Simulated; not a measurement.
# S, r2SCAN: a self-consistent calculation at fixed positions

Program: an electronic-structure code (development build), plane waves with its own PAW datasets. The system is an isolated atom, molecule or cluster in a periodic box.

## Input

Lengths are in Å, energies in eV and positions fractional. Keys for the starting density, mixing and convergence are left out.

```yaml
crystal:
  lattice:
    - [10.075413, 0.0, 0.0]
    - [0.0, 10.502683, 0.0]
    - [0.0, 0.0, 11.971141]
  atoms:
    - { symbol: S, position: [0.012077, 0.801859, 0.423302] }
kpoints:
  mp_grid: { grid: [1, 1, 1], shift: [0.0, 0.0, 0.0] }
magnetization:
  spin_polarized: false
scf:
  occupations: { method: fermi_dirac }
  lower_state_search: "off"
hamiltonian:
  pseudopotentials: { kind: paw }
  xc: r2scan
basis:
  ecutwfc: 500
```

## Result

- Free energy: -901.7075 eV per cell, -901.7075 eV per atom (its zero depends on the PAW datasets)
- Energy extrapolated to zero smearing: -901.5165 eV per cell
- Valence electrons: 6
- k-points at the start of the run: 1
- Spin: not polarised

Electrons near each atom are the smooth valence density's integral over a sphere (radii in Å: S 1.32). The spheres may overlap, only waves up to 11 Å⁻¹ are summed, and the values aren't ionic charges.

| Atom | Electrons |
|---|---|
| S 1 | 4.69 |

Long-wave Fourier components of the smooth valence density, as its integral over the cell times exp(-iG·r), in electrons:

| h k l | d, Å | Re | Im |
|---|---|---|---|
| 0 0 1 | 11.971 | -5.02 | -2.62 |
| 0 1 0 | 10.503 | 1.78 | 5.27 |
| 1 0 0 | 10.075 | 5.51 | -0.42 |
| 0 1 1 | 7.895 | 0.82 | -5.19 |
| 0 1 -1 | 7.895 | -3.80 | -3.63 |
| 1 0 1 | 7.709 | -4.80 | -2.06 |
| 1 0 -1 | 7.709 | -4.43 | 2.76 |
| 1 1 0 | 7.271 | 2.01 | 4.72 |
| 1 -1 0 | 7.271 | 1.27 | -4.97 |
| 1 1 1 | 6.214 | 0.39 | -4.83 |
| 1 1 -1 | 6.214 | -3.75 | -3.08 |
| 1 -1 1 | 6.214 | -3.24 | 3.61 |
| 1 -1 -1 | 6.214 | 1.11 | 4.72 |
| 0 0 2 | 5.986 | 2.72 | 3.92 |

This state isn't known to be the ground state.
